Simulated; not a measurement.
# TbO6, LDA: a self-consistent calculation at fixed positions

Program: an electronic-structure code (development build), plane waves with its own PAW datasets. The system is an isolated atom, molecule or cluster in a periodic box.

## Input

Lengths are in Å, energies in eV and positions fractional. Keys for the starting density, mixing and convergence are left out.

```yaml
crystal:
  lattice:
    - [14.03137, 0.0, 0.0]
    - [0.0, 14.624756, 0.0]
    - [0.0, 0.0, 13.968976]
  atoms:
    - { symbol: Tb, position: [0.498679611, 0.502798709, 0.495370093] }
    - { symbol: O, position: [0.483565201, 0.656019588, 0.520153452] }
    - { symbol: O, position: [0.581404491, 0.527024125, 0.360128731] }
    - { symbol: O, position: [0.517491307, 0.343980412, 0.476125464] }
    - { symbol: O, position: [0.415311447, 0.47355883, 0.639871269] }
    - { symbol: O, position: [0.35852731, 0.498812136, 0.409734298] }
    - { symbol: O, position: [0.64147269, 0.503540218, 0.583780121] }
kpoints:
  mp_grid: { grid: [1, 1, 1], shift: [0.0, 0.0, 0.0] }
magnetization:
  spin_polarized: false
scf:
  occupations: { method: fermi_dirac }
  lower_state_search: "off"
hamiltonian:
  pseudopotentials: { kind: paw }
  xc: lda
basis:
  ecutwfc: 420
```

## Result

- Free energy: -13034.3926 eV per cell, -1862.0561 eV per atom (its zero depends on the PAW datasets)
- Energy extrapolated to zero smearing: -13033.9486 eV per cell
- Valence electrons: 55
- k-points at the start of the run: 1
- Spin: not polarised

Electrons near each atom are the smooth valence density's integral over a sphere (radii in Å: Tb 1.40, O 0.95). The spheres may overlap, only waves up to 11 Å⁻¹ are summed, and the values aren't ionic charges.

| Atom | Electrons |
|---|---|
| Tb 1 | 16.84 |
| O 2 | 5.16 |
| O 3 | 5.17 |
| O 4 | 5.13 |
| O 5 | 5.13 |
| O 6 | 5.15 |
| O 7 | 5.13 |

Long-wave Fourier components of the smooth valence density, as its integral over the cell times exp(-iG·r), in electrons:

| h k l | d, Å | Re | Im |
|---|---|---|---|
| 0 1 0 | 14.625 | -48.5 | 0.43 |
| 1 0 0 | 14.031 | -47.8 | -0.22 |
| 0 0 1 | 13.969 | -47.6 | -0.88 |
| 1 1 0 | 10.125 | 41.4 | -0.17 |
| 1 -1 0 | 10.125 | 41.6 | 0.63 |
| 0 1 1 | 10.101 | 41.5 | 0.38 |
| 0 1 -1 | 10.101 | 41.3 | -1.22 |
| 1 0 1 | 9.899 | 41.8 | 0.90 |
| 1 0 -1 | 9.899 | 41.9 | -0.75 |
| 1 1 1 | 8.198 | -35.9 | -0.50 |
| 1 1 -1 | 8.198 | -36.5 | 1.10 |
| 1 -1 1 | 8.198 | -35.5 | -1.18 |
| 1 -1 -1 | 8.198 | -35.7 | 0.21 |
| 0 2 0 | 7.312 | 34.6 | -0.81 |

This state isn't known to be the ground state.
